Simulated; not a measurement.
# Ta2O5, PBE: a self-consistent calculation at fixed positions

Program: an electronic-structure code (development build), plane waves with its own PAW datasets. The cell matches entry 2102124 of the Crystallography Open Database, at 1.000 times its volume per atom.

## Input

Lengths are in Å, energies in eV and positions fractional. Keys for the starting density, mixing and convergence are left out.

```yaml
crystal:
  lattice:
    - [2.6126, 2.34955, 0.0]
    - [2.6126, -2.34955, 0.0]
    - [1.82822, 0.0, -5.56057]
  atoms:
    - { symbol: Ta, position: [0.2172, 0.2172, 0.7304] }
    - { symbol: Ta, position: [0.7828, 0.7828, 0.2696] }
    - { symbol: O, position: [0.353, 0.025, 0.066] }
    - { symbol: O, position: [0.975, 0.647, 0.934] }
    - { symbol: O, position: [0.771, 0.409, 0.677] }
    - { symbol: O, position: [0.591, 0.229, 0.323] }
    - { symbol: O, position: [0.201, 0.799, 0.5] }
kpoints:
  mp_grid: { grid: [5, 5, 3], shift: [0.5, 0.5, 0.0] }
magnetization:
  spin_polarized: false
scf:
  occupations: { method: gaussian, width: 0.2968 }
  lower_state_search: "off"
hamiltonian:
  pseudopotentials: { kind: paw }
  xc: pbe
basis:
  ecutwfc: 420
```

## Result

- Free energy: -22702.4746 eV per cell, -3243.2107 eV per atom (its zero depends on the PAW datasets)
- Energy extrapolated to zero smearing: -22702.4717 eV per cell
- Valence electrons: 56
- k-points at the start of the run: 24
- Spin: not polarised

Electrons near each atom are the smooth valence density's integral over a sphere (radii in Å: Ta 1.40, O 0.95). The spheres may overlap, only waves up to 11 Å⁻¹ are summed, and the values aren't ionic charges.

| Atom | Electrons |
|---|---|
| Ta 1 | 12.03 |
| Ta 2 | 12.03 |
| O 3 | 5.76 |
| O 4 | 5.76 |
| O 5 | 6.01 |
| O 6 | 6.01 |
| O 7 | 5.81 |

Long-wave Fourier components of the smooth valence density, as its integral over the cell times exp(-iG·r), in electrons:

| h k l | d, Å | Re | Im |
|---|---|---|---|
| 0 0 1 | 5.561 | -2.67 | 0.00 |
| 0 1 0 | 3.413 | 2.89 | 0.32 |
| 1 0 0 | 3.413 | 2.89 | -0.32 |
| 0 1 1 | 3.235 | 11.1 | -5.64 |
| 1 0 1 | 3.235 | 11.1 | 5.64 |
| 0 0 2 | 2.780 | -6.49 | 0.00 |
| 0 1 -1 | 2.665 | -6.41 | 7.69 |
| 1 0 -1 | 2.665 | -6.41 | -7.69 |
| 1 1 1 | 2.587 | -1.24 | 0.00 |
| 1 1 0 | 2.482 | -7.55 | 0.00 |
| 0 1 2 | 2.425 | -1.94 | 7.56 |
| 1 0 2 | 2.425 | -1.94 | -7.56 |
| 1 -1 0 | 2.350 | -2.00 | -14.3 |
| 1 1 2 | 2.229 | -3.59 | 0.00 |

This state isn't known to be the ground state.
